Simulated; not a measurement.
# I4Ge, PBE: a self-consistent calculation at fixed positions

Program: an electronic-structure code (development build), plane waves with its own PAW datasets. The cell is a known structure type with other elements put in, then strained and with its atoms displaced. It was generated, and needn't be a real material.

## Input

Lengths are in Å, energies in eV and positions fractional. Keys for the starting density, mixing and convergence are left out.

```yaml
crystal:
  lattice:
    - [-4.139004, 4.041985, 3.993427]
    - [4.076591, -4.002423, 3.891453]
    - [4.137378, 4.000797, -3.953865]
  atoms:
    - { symbol: I, position: [0.33856, 0.371393, 0.347233] }
    - { symbol: I, position: [0.643725, 0.997917, 0.991285] }
    - { symbol: I, position: [0.01983, 0.037545, 0.669876] }
    - { symbol: I, position: [0.022447, 0.688007, 0.013375] }
    - { symbol: Ge, position: [0.994698, 0.977065, 0.012906] }
kpoints:
  mp_grid: { grid: [3, 3, 3], shift: [0.0, 0.5, 0.0] }
magnetization:
  spin_polarized: false
scf:
  occupations: { method: fermi_dirac }
  lower_state_search: "off"
hamiltonian:
  pseudopotentials: { kind: paw }
  xc: pbe
basis:
  ecutwfc: 420
```

## Result

- Free energy: -34346.0617 eV per cell, -6869.2123 eV per atom (its zero depends on the PAW datasets)
- Energy extrapolated to zero smearing: -34346.0617 eV per cell
- Valence electrons: 82
- k-points at the start of the run: 14
- Spin: not polarised

Electrons near each atom are the smooth valence density's integral over a sphere (radii in Å: I 1.40, Ge 1.40). The spheres may overlap, only waves up to 11 Å⁻¹ are summed, and the values aren't ionic charges.

| Atom | Electrons |
|---|---|
| I 1 | 15.12 |
| I 2 | 15.12 |
| I 3 | 15.09 |
| I 4 | 15.42 |
| Ge 5 | 13.58 |

Long-wave Fourier components of the smooth valence density, as its integral over the cell times exp(-iG·r), in electrons:

| h k l | d, Å | Re | Im |
|---|---|---|---|
| 1 -1 0 | 5.747 | 24.6 | 2.29 |
| 0 0 1 | 5.745 | 25.6 | -0.57 |
| 1 0 -1 | 5.732 | 24.1 | 1.46 |
| 1 0 0 | 5.658 | 24.1 | -4.31 |
| 0 1 0 | 5.644 | 25.0 | 1.37 |
| 0 1 -1 | 5.602 | 24.2 | 2.01 |
| 1 -1 -1 | 4.107 | -15.2 | -4.24 |
| 1 -1 1 | 4.021 | -16.4 | -4.02 |
| 1 1 -1 | 3.942 | -17.8 | 6.90 |
| 2 -1 -1 | 3.342 | 5.90 | -26.6 |
| 1 0 -2 | 3.329 | 3.65 | 30.3 |
| 0 1 1 | 3.306 | 12.6 | 33.2 |
| 2 -1 0 | 3.304 | 7.70 | -30.5 |
| 1 -2 0 | 3.295 | -2.21 | 24.8 |

This state isn't known to be the ground state.
